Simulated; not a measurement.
# CsHgF3, Hartree-Fock: a self-consistent calculation at fixed positions

Program: an electronic-structure code (development build), plane waves with its own PAW datasets. The cell matches entry 1527533 of the Crystallography Open Database, at 1.006 times its volume per atom.

## Input

Lengths are in Å, energies in eV and positions fractional. Keys for the starting density, mixing and convergence are left out.

```yaml
crystal:
  lattice:
    - [4.579373, 0.0, 0.0]
    - [0.0, 4.579373, 0.0]
    - [0.0, 0.0, 4.579373]
  atoms:
    - { symbol: Cs, position: [0.0, 0.0, 0.0] }
    - { symbol: Hg, position: [0.5, 0.5, 0.5] }
    - { symbol: F, position: [0.0, 0.5, 0.5] }
    - { symbol: F, position: [0.5, 0.0, 0.5] }
    - { symbol: F, position: [0.5, 0.5, 0.0] }
kpoints:
  mp_grid: { grid: [2, 2, 2], shift: [0, 0, 0] }
magnetization:
  spin_polarized: false
scf:
  occupations: { method: fermi_dirac, width: 0.0537 }
hamiltonian:
  pseudopotentials: { kind: paw }
  xc: hf
basis:
  ecutwfc: 420
```

## Result

The hybrid ran on the mesh above. Its free energy and density were then corrected to a 4×4×4 mesh, by adding the change that a PBE run showed between the two meshes.

- Free energy: -21688.9446 eV per cell, -4337.7889 eV per atom (its zero depends on the PAW datasets)
- Valence electrons: 50
- k-points at the start of the run: 4
- Spin: not polarised

Electrons near each atom are the smooth valence density's integral over a sphere (radii in Å: Cs 1.40, Hg 1.40, F 0.96). The spheres may overlap, only waves up to 11 Å⁻¹ are summed, and the values aren't ionic charges.

| Atom | Electrons |
|---|---|
| Cs 1 | 6.66 |
| Hg 2 | 18.25 |
| F 3 | 6.82 |
| F 4 | 6.82 |
| F 5 | 6.82 |

Long-wave Fourier components of the smooth valence density, as its integral over the cell times exp(-iG·r), in electrons:

| h k l | d, Å | Re | Im |
|---|---|---|---|
| 0 0 1 | 4.579 | -17.0 | 0.00 |
| 0 1 0 | 4.579 | -17.0 | 0.00 |
| 1 0 0 | 4.579 | -17.0 | 0.00 |
| 0 1 1 | 3.238 | 10.8 | 0.00 |
| 0 1 -1 | 3.238 | 10.8 | 0.00 |
| 1 0 1 | 3.238 | 10.8 | 0.00 |
| 1 0 -1 | 3.238 | 10.8 | 0.00 |
| 1 1 0 | 3.238 | 10.8 | 0.00 |
| 1 -1 0 | 3.238 | 10.8 | 0.00 |
| 1 1 1 | 2.644 | 6.57 | 0.00 |
| 1 1 -1 | 2.644 | 6.57 | 0.00 |
| 1 -1 1 | 2.644 | 6.57 | 0.00 |
| 1 -1 -1 | 2.644 | 6.57 | 0.00 |
| 0 0 2 | 2.290 | 24.9 | 0.00 |

This state isn't known to be the ground state.
